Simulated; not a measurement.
# CaO2H2Mn4V2Ga2, a composed functional: a self-consistent calculation at fixed positions

Program: an electronic-structure code (development build), plane waves with its own PAW datasets. The cell is a stack of two films. It was generated, and needn't be a real material.

## Input

Lengths are in Å, energies in eV and positions fractional. Keys for the starting density, mixing and convergence are left out.

```yaml
crystal:
  lattice:
    - [3.920866, -0.059487, -0.081958]
    - [2.01195, -3.397564, -0.073509]
    - [-0.277377, 0.127126, 12.771229]
  atoms:
    - { symbol: Ca, position: [0.775125, 0.962234, 0.142685] }
    - { symbol: O, position: [0.084733, 0.333571, 0.217464] }
    - { symbol: O, position: [0.408225, 0.666754, 0.080123] }
    - { symbol: H, position: [0.041135, 0.365594, 0.27733] }
    - { symbol: H, position: [0.407794, 0.66313, 0.022721] }
    - { symbol: Mn, position: [0.416559, 0.003934, 0.375103] }
    - { symbol: Mn, position: [0.770957, 0.323, 0.683091] }
    - { symbol: Mn, position: [0.104864, 0.68048, 0.526656] }
    - { symbol: Mn, position: [0.430887, 0.001243, 0.84681] }
    - { symbol: V, position: [0.79434, 0.331367, 0.454077] }
    - { symbol: V, position: [0.118321, 0.673254, 0.756139] }
    - { symbol: Ga, position: [0.436804, 0.009987, 0.598728] }
    - { symbol: Ga, position: [0.778418, 0.344057, 0.913132] }
kpoints:
  mp_grid: { grid: [5, 5, 2], shift: [0.0, 0.0, 0.0] }
magnetization:
  spin_polarized: false
scf:
  occupations: { method: methfessel_paxton, width: 0.0156 }
  lower_state_search: "off"
hamiltonian:
  pseudopotentials: { kind: paw }
  xc: { exchange: { rpbe: 0.63, pbe: 0.37 }, correlation: lda }
basis:
  ecutwfc: 420
```

## Result

- Free energy: -32254.8569 eV per cell, -2481.1428 eV per atom (its zero depends on the PAW datasets)
- Energy extrapolated to zero smearing: -32254.8567 eV per cell
- Valence electrons: 136
- k-points at the start of the run: 26
- Spin: not polarised

Electrons near each atom are the smooth valence density's integral over a sphere (radii in Å: Ca 1.40, O 0.95, H 0.66, Mn 1.40, V 1.40, Ga 1.40). The spheres may overlap, only waves up to 11 Å⁻¹ are summed, and the values aren't ionic charges.

| Atom | Electrons |
|---|---|
| Ca 1 | 8.50 |
| O 2 | 6.06 |
| O 3 | 6.15 |
| H 4 | 1.75 |
| H 5 | 1.97 |
| Mn 6 | 14.50 |
| Mn 7 | 14.86 |
| Mn 8 | 14.89 |
| Mn 9 | 14.74 |
| V 10 | 12.49 |
| V 11 | 12.40 |
| Ga 12 | 12.54 |
| Ga 13 | 12.25 |

Long-wave Fourier components of the smooth valence density, as its integral over the cell times exp(-iG·r), in electrons:

| h k l | d, Å | Re | Im |
|---|---|---|---|
| 0 0 1 | 12.761 | -20.4 | 23.3 |
| 0 0 2 | 6.380 | 2.55 | 3.02 |
| 0 0 3 | 4.254 | -16.1 | -4.56 |
| 1 1 0 | 3.430 | -1.96 | -12.0 |
| 0 1 0 | 3.366 | 8.65 | -7.21 |
| 1 1 -1 | 3.352 | 5.82 | -11.7 |
| 1 0 0 | 3.342 | -6.32 | 2.62 |
| 1 1 1 | 3.275 | 5.27 | 6.41 |
| 0 1 -1 | 3.270 | -2.69 | 4.68 |
| 1 0 -1 | 3.255 | -1.91 | 7.13 |
| 0 1 1 | 3.240 | -2.08 | -4.45 |
| 1 0 1 | 3.212 | -6.76 | 6.02 |
| 0 0 4 | 3.190 | -15.9 | 6.88 |
| 1 1 -2 | 3.082 | -7.02 | 7.72 |

This state isn't known to be the ground state.
